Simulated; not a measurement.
# CaPt, a composed functional: a self-consistent calculation at fixed positions

Program: an electronic-structure code (development build), plane waves with its own PAW datasets. The cell is a known structure type with other elements put in, then strained and with its atoms displaced. It was generated, and needn't be a real material.

## Input

Lengths are in Å, energies in eV and positions fractional. Keys for the starting density, mixing and convergence are left out.

```yaml
crystal:
  lattice:
    - [-0.017168, 2.899061, 2.829569]
    - [2.703461, 0.034058, 2.778343]
    - [2.776288, 2.920662, -0.038769]
  atoms:
    - { symbol: Ca, position: [0.986847, 0.006276, 0.00338] }
    - { symbol: Pt, position: [0.555547, 0.523521, 0.489675] }
kpoints:
  mp_grid: { grid: [3, 3, 3], shift: [0, 0, 0] }
magnetization:
  spin_polarized: false
scf:
  occupations: { method: fermi_dirac }
hamiltonian:
  pseudopotentials: { kind: paw }
  xc:
    exchange: pbe
    correlation: pbe
    exx: { coeff: 0.131, omega: 0.315 }
basis:
  ecutwfc: 420
```

## Result

The hybrid ran on the mesh above. Its free energy and density were then corrected to a 6×6×5 mesh, by adding the change that a PBE run showed between the two meshes.

- Free energy: -14342.3445 eV per cell, -7171.1722 eV per atom (its zero depends on the PAW datasets)
- Valence electrons: 28
- k-points at the start of the run: 14
- Spin: not polarised

Electrons near each atom are the smooth valence density's integral over a sphere (radii in Å: Ca 1.40, Pt 1.40). The spheres may overlap, only waves up to 11 Å⁻¹ are summed, and the values aren't ionic charges.

| Atom | Electrons |
|---|---|
| Ca 1 | 8.71 |
| Pt 2 | 17.08 |

Long-wave Fourier components of the smooth valence density, as its integral over the cell times exp(-iG·r), in electrons:

| h k l | d, Å | Re | Im |
|---|---|---|---|
| 0 0 1 | 3.308 | -5.83 | -0.91 |
| 1 0 0 | 3.274 | -5.09 | 4.57 |
| 1 1 1 | 3.245 | -4.65 | 5.07 |
| 0 1 0 | 3.194 | -5.53 | 1.48 |
| 1 0 1 | 2.892 | 15.6 | -2.65 |
| 1 1 0 | 2.822 | 14.4 | -4.71 |
| 0 1 1 | 2.747 | 15.2 | -1.14 |
| 2 1 1 | 2.025 | 8.30 | -4.24 |
| 0 1 -1 | 2.015 | 9.97 | -1.44 |
| 1 1 2 | 2.012 | 9.66 | -2.32 |
| 1 0 -1 | 2.001 | 9.43 | -2.21 |
| 1 -1 0 | 1.972 | 9.61 | -0.83 |
| 1 2 1 | 1.937 | 8.47 | -3.38 |
| 1 0 2 | 1.745 | -1.91 | 1.15 |

This state isn't known to be the ground state.
